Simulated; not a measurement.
# Cu4Ga4O8, a composed functional +U: a self-consistent calculation at fixed positions

Program: an electronic-structure code (development build), plane waves with its own PAW datasets. The cell matches entry 4342352 of the Crystallography Open Database, at 1.032 times its volume per atom.

## Input

Lengths are in Å, energies in eV and positions fractional. Keys for the starting density, mixing and convergence are left out.

```yaml
crystal:
  lattice:
    - [5.5186499, 0.0, 0.0]
    - [0.0, 6.68108535, 0.0]
    - [0.0, 0.0, 5.33078471]
  atoms:
    - { symbol: Cu, position: [0.4414, 0.1285, 0.5046] }
    - { symbol: Cu, position: [0.5586, 0.8715, 0.0046] }
    - { symbol: Cu, position: [0.0586, 0.6285, 0.0046] }
    - { symbol: Cu, position: [0.9414, 0.3715, 0.5046] }
    - { symbol: Ga, position: [0.0782, 0.1233, 0.0] }
    - { symbol: Ga, position: [0.9218, 0.8767, 0.5] }
    - { symbol: Ga, position: [0.4218, 0.6233, 0.5] }
    - { symbol: Ga, position: [0.5782, 0.3767, 0.0] }
    - { symbol: O, position: [0.4071, 0.1408, 0.9094] }
    - { symbol: O, position: [0.5929, 0.8592, 0.4094] }
    - { symbol: O, position: [0.0929, 0.6408, 0.4094] }
    - { symbol: O, position: [0.9071, 0.3592, 0.9094] }
    - { symbol: O, position: [0.4418, 0.6002, 0.8488] }
    - { symbol: O, position: [0.5582, 0.3998, 0.3488] }
    - { symbol: O, position: [0.0582, 0.1002, 0.3488] }
    - { symbol: O, position: [0.9418, 0.8998, 0.8488] }
kpoints:
  mp_grid: { grid: [3, 3, 4], shift: [0.0, 0.5, 0.5] }
magnetization:
  spin_polarized: true
scf:
  occupations: { method: fermi_dirac, width: 0.0962 }
hamiltonian:
  pseudopotentials: { kind: paw }
  xc:
    exchange: { pbe: { weight: 1.0, kappa: 0.47, mu: 0.2471 } }
    correlation: { pbesol: 1.0 }
  hubbard:
    projectors: all-electron-ortho-atomic
    sites: [{ species: Cu, l: d, u_eff: 6.18 }]
basis:
  ecutwfc: 420
```

## Result

- Free energy: -46249.7073 eV per cell, -2890.6067 eV per atom (its zero depends on the PAW datasets)
- Energy extrapolated to zero smearing: -46249.7060 eV per cell
- Valence electrons: 176
- k-points at the start of the run: 8
- Spin: collinear, with every site's spin moment under 0.01 μB

Electrons near each atom are the smooth valence density's integral over a sphere (radii in Å: Cu 1.40, Ga 1.40, O 0.95). The spheres may overlap, only waves up to 11 Å⁻¹ are summed, and the values aren't ionic charges.

| Atom | Electrons |
|---|---|
| Cu 1 | 18.54 |
| Cu 2 | 18.54 |
| Cu 3 | 18.54 |
| Cu 4 | 18.54 |
| Ga 5 | 13.06 |
| Ga 6 | 13.06 |
| Ga 7 | 13.06 |
| Ga 8 | 13.06 |
| O 9 | 5.70 |
| O 10 | 5.70 |
| O 11 | 5.70 |
| O 12 | 5.70 |
| O 13 | 5.70 |
| O 14 | 5.70 |
| O 15 | 5.70 |
| O 16 | 5.70 |

Long-wave Fourier components of the smooth valence density, as the integral over the cell of the density times exp(-iG·r), in electrons:

| h k l | d, Å | Re | Im |
|---|---|---|---|
| 1 1 0 | 4.255 | -11.6 | 0.00 |
| 1 -1 0 | 4.255 | -11.6 | 0.00 |
| 0 1 1 | 4.167 | 0.06 | 12.0 |
| 0 1 -1 | 4.167 | -0.06 | 12.0 |
| 0 2 0 | 3.341 | 0.22 | 0.00 |
| 1 1 1 | 3.325 | -0.51 | 0.07 |
| 1 1 -1 | 3.325 | 0.51 | 0.07 |
| 1 -1 1 | 3.325 | -0.51 | 0.07 |
| 1 -1 -1 | 3.325 | 0.51 | 0.07 |
| 1 2 0 | 2.858 | -52.5 | 0.00 |
| 1 -2 0 | 2.858 | 52.5 | 0.00 |
| 2 0 0 | 2.759 | 80.1 | 0.00 |
| 0 0 2 | 2.665 | 90.5 | 27.4 |
| 2 1 0 | 2.550 | 12.3 | 0.00 |

This state isn't known to be the ground state.
